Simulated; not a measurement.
# Y2Ge2Sn2, a composed functional: a self-consistent calculation at fixed positions

Program: an electronic-structure code (development build), plane waves with its own PAW datasets. The cell is a known structure type with other elements put in, then strained and with its atoms displaced. It was generated, and needn't be a real material.

## Input

Lengths are in Å, energies in eV and positions fractional. Keys for the starting density, mixing and convergence are left out.

```yaml
crystal:
  lattice:
    - [4.301899, 0.000725, 0.025184]
    - [2.150015, -5.574212, 0.084368]
    - [-0.035843, 0.079264, -6.117195]
  atoms:
    - { symbol: "Y", position: [0.317192, 0.376644, 0.751489] }
    - { symbol: "Y", position: [0.671083, 0.653973, 0.24355] }
    - { symbol: Ge, position: [0.652892, 0.746118, 0.753053] }
    - { symbol: Ge, position: [0.337904, 0.257506, 0.275948] }
    - { symbol: Sn, position: [0.994291, 0.969854, 0.974188] }
    - { symbol: Sn, position: [0.982503, 0.996367, 0.506552] }
kpoints:
  mp_grid: { grid: [5, 3, 3], shift: [0.0, 0.5, 0.0] }
magnetization:
  spin_polarized: false
scf:
  occupations: { method: fermi_dirac }
  lower_state_search: "off"
hamiltonian:
  pseudopotentials: { kind: paw }
  xc: { exchange: r2scan, correlation: pbesol }
basis:
  ecutwfc: 500
```

## Result

- Free energy: -28448.0871 eV per cell, -4741.3479 eV per atom (its zero depends on the PAW datasets)
- Energy extrapolated to zero smearing: -28448.0588 eV per cell
- Valence electrons: 78
- k-points at the start of the run: 23
- Spin: not polarised

Electrons near each atom are the smooth valence density's integral over a sphere (radii in Å: Y 1.40, Ge 1.40, Sn 1.40). The spheres may overlap, only waves up to 11 Å⁻¹ are summed, and the values aren't ionic charges.

| Atom | Electrons |
|---|---|
| Y 1 | 8.77 |
| Y 2 | 8.80 |
| Ge 3 | 13.11 |
| Ge 4 | 12.94 |
| Sn 5 | 12.32 |
| Sn 6 | 12.29 |

Long-wave Fourier components of the smooth valence density, as its integral over the cell times exp(-iG·r), in electrons:

| h k l | d, Å | Re | Im |
|---|---|---|---|
| 0 0 1 | 6.115 | -1.53 | 2.54 |
| 0 1 0 | 5.573 | 11.4 | 3.52 |
| 0 1 -1 | 4.173 | 11.7 | 2.70 |
| 0 1 1 | 4.067 | -12.5 | 5.11 |
| 1 0 0 | 4.014 | 1.68 | 0.89 |
| 1 1 0 | 4.012 | -4.02 | 3.60 |
| 1 1 -1 | 3.386 | -0.05 | -2.98 |
| 1 0 -1 | 3.358 | 7.49 | -0.49 |
| 1 0 1 | 3.353 | -6.34 | 2.70 |
| 1 1 1 | 3.324 | 1.86 | 2.01 |
| 0 0 2 | 3.058 | -13.5 | 5.16 |
| 1 -1 0 | 2.813 | 40.5 | 1.38 |
| 1 2 0 | 2.811 | 35.2 | 2.89 |
| 0 2 0 | 2.787 | -5.51 | 3.92 |

This state isn't known to be the ground state.
